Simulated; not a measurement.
# Co2Cr4B8, PBE +U: a self-consistent calculation at fixed positions

Program: an electronic-structure code (development build), plane waves with its own PAW datasets. The cell is a known structure type with other elements put in, then strained and with its atoms displaced. It was generated, and needn't be a real material.

## Input

Lengths are in Å, energies in eV and positions fractional. Keys for the starting density, mixing and convergence are left out.

```yaml
crystal:
  lattice:
    - [-0.038742, 4.000006, 3.974097]
    - [3.828784, -0.060213, 3.995569]
    - [3.799403, 3.992097, -0.030832]
  atoms:
    - { symbol: Co, position: [0.128606, 0.129438, 0.118037] }
    - { symbol: Co, position: [0.875471, 0.866299, 0.888593] }
    - { symbol: Cr, position: [0.49258, 0.508586, 0.499067] }
    - { symbol: Cr, position: [0.00212, 0.508431, 0.494733] }
    - { symbol: Cr, position: [0.482614, 0.510968, 0.002537] }
    - { symbol: Cr, position: [0.515636, 0.990499, 0.495671] }
    - { symbol: B, position: [0.252829, 0.262719, 0.269073] }
    - { symbol: B, position: [0.299481, 0.732456, 0.724802] }
    - { symbol: B, position: [0.274902, 0.272311, 0.70807] }
    - { symbol: B, position: [0.719345, 0.290234, 0.737687] }
    - { symbol: B, position: [0.703427, 0.266098, 0.271158] }
    - { symbol: B, position: [0.740443, 0.741898, 0.731731] }
    - { symbol: B, position: [0.269701, 0.722527, 0.251552] }
    - { symbol: B, position: [0.740244, 0.758361, 0.273012] }
kpoints:
  mp_grid: { grid: [4, 4, 4], shift: [0.5, 0.5, 0.0] }
magnetization:
  spin_polarized: false
scf:
  occupations: { method: fermi_dirac, width: 0.0838 }
  lower_state_search: "off"
hamiltonian:
  pseudopotentials: { kind: paw }
  xc: pbe
  hubbard:
    projectors: all-electron-ortho-atomic
    sites: [{ species: Cr, l: d, u_eff: 4.75 }]
basis:
  ecutwfc: 420
```

## Result

- Free energy: -24970.3794 eV per cell, -1783.5985 eV per atom (its zero depends on the PAW datasets)
- Energy extrapolated to zero smearing: -24970.2854 eV per cell
- Valence electrons: 114
- k-points at the start of the run: 32
- Spin: not polarised

Electrons near each atom are the smooth valence density's integral over a sphere (radii in Å: Co 1.39, Cr 1.40, B 1.15). The spheres may overlap, only waves up to 11 Å⁻¹ are summed, and the values aren't ionic charges.

| Atom | Electrons |
|---|---|
| Co 1 | 17.45 |
| Co 2 | 17.47 |
| Cr 3 | 15.52 |
| Cr 4 | 15.08 |
| Cr 5 | 15.19 |
| Cr 6 | 15.29 |
| B 7 | 3.51 |
| B 8 | 3.69 |
| B 9 | 3.48 |
| B 10 | 3.32 |
| B 11 | 3.45 |
| B 12 | 3.55 |
| B 13 | 3.62 |
| B 14 | 3.76 |

Eigenvalues of the Hubbard occupation matrices (for one spin):

- Cr 3 3d: 0.39 0.44 0.45 0.73 0.75
- Cr 4 3d: 0.25 0.46 0.49 0.73 0.75
- Cr 5 3d: 0.26 0.44 0.50 0.74 0.75
- Cr 6 3d: 0.34 0.43 0.47 0.74 0.75

Long-wave Fourier components of the smooth valence density, as its integral over the cell times exp(-iG·r), in electrons:

| h k l | d, Å | Re | Im |
|---|---|---|---|
| 0 1 0 | 4.604 | -5.04 | 3.11 |
| 1 0 0 | 4.572 | -5.05 | -1.09 |
| 0 0 1 | 4.558 | -3.25 | -1.49 |
| 1 1 1 | 4.512 | 3.97 | 0.19 |
| 1 0 1 | 4.025 | 1.67 | -1.79 |
| 1 1 0 | 4.000 | -1.40 | 2.02 |
| 0 1 1 | 3.833 | 0.82 | -0.94 |
| 0 1 -1 | 2.856 | 24.6 | 0.21 |
| 2 1 1 | 2.819 | -24.4 | 0.83 |
| 1 -1 0 | 2.800 | 24.6 | 3.08 |
| 1 0 -1 | 2.771 | 24.5 | -0.88 |
| 1 2 1 | 2.764 | -24.2 | 1.70 |
| 1 1 2 | 2.752 | -24.1 | 0.69 |
| 1 -1 1 | 2.435 | 33.0 | -0.79 |

This state isn't known to be the ground state.
